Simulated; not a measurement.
# LiIIn4As4Ca2, a composed functional: a self-consistent calculation at fixed positions

Program: an electronic-structure code (development build), plane waves with its own PAW datasets. The cell is a stack of two films. It was generated, and needn't be a real material.

## Input

Lengths are in Å, energies in eV and positions fractional. Keys for the starting density, mixing and convergence are left out.

```yaml
crystal:
  lattice:
    - [4.215712, -0.000984, 0.014259]
    - [-2.108707, 3.619553, -0.026393]
    - [0.07254, -0.113153, 21.417963]
  atoms:
    - { symbol: Li, position: [0.97421, 0.606257, 0.047591] }
    - { symbol: I, position: [0.365797, 0.276208, 0.131761] }
    - { symbol: In, position: [0.886831, 0.16219, 0.930356] }
    - { symbol: In, position: [0.450708, 0.48015, 0.530083] }
    - { symbol: In, position: [0.876255, 0.202427, 0.22966] }
    - { symbol: In, position: [0.457613, 0.478293, 0.657764] }
    - { symbol: As, position: [0.905267, 0.23881, 0.476001] }
    - { symbol: As, position: [0.486649, 0.442109, 0.875188] }
    - { symbol: As, position: [0.941667, 0.202333, 0.704036] }
    - { symbol: As, position: [0.529468, 0.497704, 0.303936] }
    - { symbol: Ca, position: [0.183195, 0.868387, 0.789295] }
    - { symbol: Ca, position: [0.151563, 0.77595, 0.381351] }
kpoints:
  mp_grid: { grid: [5, 5, 1], shift: [0.5, 0.5, 0.0] }
magnetization:
  spin_polarized: false
scf:
  occupations: { method: fermi_dirac }
  lower_state_search: "off"
hamiltonian:
  pseudopotentials: { kind: paw }
  xc: { exchange: r2scan, correlation: pbe }
basis:
  ecutwfc: 500
```

## Result

- Free energy: -53283.5154 eV per cell, -4440.2930 eV per atom (its zero depends on the PAW datasets)
- Energy extrapolated to zero smearing: -53283.4590 eV per cell
- Valence electrons: 152
- k-points at the start of the run: 13
- Spin: not polarised

Electrons near each atom are the smooth valence density's integral over a sphere (radii in Å: Li 1.40, I 1.40, In 1.40, As 1.40, Ca 1.40). The spheres may overlap, only waves up to 11 Å⁻¹ are summed, and the values aren't ionic charges.

| Atom | Electrons |
|---|---|
| Li 1 | 2.36 |
| I 2 | 15.15 |
| In 3 | 11.44 |
| In 4 | 11.56 |
| In 5 | 11.29 |
| In 6 | 11.75 |
| As 7 | 14.32 |
| As 8 | 14.25 |
| As 9 | 14.56 |
| As 10 | 14.12 |
| Ca 11 | 8.44 |
| Ca 12 | 8.41 |

Long-wave Fourier components of the smooth valence density, as its integral over the cell times exp(-iG·r), in electrons:

| h k l | d, Å | Re | Im |
|---|---|---|---|
| 0 0 1 | 21.417 | -10.4 | 3.99 |
| 0 0 2 | 10.708 | -13.6 | 6.61 |
| 0 0 3 | 7.139 | -10.5 | 7.59 |
| 0 0 4 | 5.354 | -2.80 | 17.6 |
| 0 0 5 | 4.283 | -43.6 | -0.27 |
| 1 -1 0 | 3.643 | 29.0 | 16.9 |
| 1 0 0 | 3.642 | -5.79 | -0.91 |
| 0 1 0 | 3.619 | -26.0 | -43.8 |
| 1 -1 1 | 3.599 | -5.83 | -8.12 |
| 1 0 1 | 3.591 | -1.11 | 2.30 |
| 1 0 -1 | 3.590 | -4.18 | -6.78 |
| 1 -1 -1 | 3.585 | 11.9 | -14.7 |
| 0 1 -1 | 3.575 | 10.6 | -6.95 |
| 0 0 6 | 3.569 | 12.1 | -0.40 |

This state isn't known to be the ground state.
